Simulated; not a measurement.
# Cs2S6Hf2, ωPBEh: a self-consistent calculation at fixed positions

Program: an electronic-structure code (development build), plane waves with its own PAW datasets. The cell is a known structure type with other elements put in, then strained and with its atoms displaced. It was generated, and needn't be a real material.

## Input

Lengths are in Å, energies in eV and positions fractional. Keys for the starting density, mixing and convergence are left out.

```yaml
crystal:
  lattice:
    - [3.541421, 6.383507, -0.114754]
    - [-3.688545, 6.468449, -0.001153]
    - [-0.094724, -0.055799, 6.101156]
  atoms:
    - { symbol: Cs, position: [0.347021, 0.290937, 0.224016] }
    - { symbol: Cs, position: [0.661917, 0.635997, 0.737212] }
    - { symbol: S, position: [0.146353, 0.669438, 0.712753] }
    - { symbol: S, position: [0.355489, 0.852079, 0.251576] }
    - { symbol: S, position: [0.138005, 0.209945, 0.774334] }
    - { symbol: S, position: [0.851815, 0.341837, 0.267773] }
    - { symbol: S, position: [0.663902, 0.164679, 0.745298] }
    - { symbol: S, position: [0.833463, 0.826204, 0.260307] }
    - { symbol: Hf, position: [0.993004, 0.988861, 0.023257] }
    - { symbol: Hf, position: [0.014808, 0.94919, 0.510599] }
kpoints:
  mp_grid: { grid: [2, 2, 2], shift: [0, 0, 0] }
magnetization:
  spin_polarized: false
scf:
  occupations: { method: cold, width: 0.0108 }
hamiltonian:
  pseudopotentials: { kind: paw }
  xc: wpbeh
basis:
  ecutwfc: 420
```

## Result

The hybrid ran on the mesh above. Its free energy and density were then corrected to a 3×3×3 mesh, by adding the change that a PBE run showed between the two meshes.

- Free energy: -48196.9599 eV per cell, -4819.6960 eV per atom (its zero depends on the PAW datasets)
- Valence electrons: 106
- k-points at the start of the run: 8
- Spin: not polarised

Electrons near each atom are the smooth valence density's integral over a sphere (radii in Å: Cs 1.40, S 1.32, Hf 1.40). The spheres may overlap, only waves up to 11 Å⁻¹ are summed, and the values aren't ionic charges.

| Atom | Electrons |
|---|---|
| Cs 1 | 6.70 |
| Cs 2 | 6.69 |
| S 3 | 5.56 |
| S 4 | 5.22 |
| S 5 | 5.07 |
| S 6 | 5.10 |
| S 7 | 5.24 |
| S 8 | 5.37 |
| Hf 9 | 23.73 |
| Hf 10 | 24.13 |

Long-wave Fourier components of the smooth valence density, as its integral over the cell times exp(-iG·r), in electrons:

| h k l | d, Å | Re | Im |
|---|---|---|---|
| 1 1 0 | 6.424 | 41.2 | 6.18 |
| 0 1 0 | 6.363 | 43.0 | 6.94 |
| 1 0 0 | 6.235 | 44.8 | 0.00 |
| 0 0 1 | 6.098 | -1.18 | -1.90 |
| 1 1 -1 | 4.465 | -1.69 | -3.71 |
| 0 1 1 | 4.444 | -0.09 | -12.4 |
| 1 0 -1 | 4.441 | 1.09 | 1.90 |
| 1 1 1 | 4.382 | -0.62 | -1.55 |
| 0 1 -1 | 4.362 | 3.03 | -2.76 |
| 1 0 1 | 4.283 | -2.84 | 0.95 |
| 1 2 0 | 3.723 | 36.5 | 17.6 |
| 2 1 0 | 3.647 | 39.3 | 7.68 |
| 1 -1 0 | 3.613 | 37.4 | -9.22 |
| 2 2 0 | 3.212 | 19.8 | 12.0 |

This state isn't known to be the ground state.
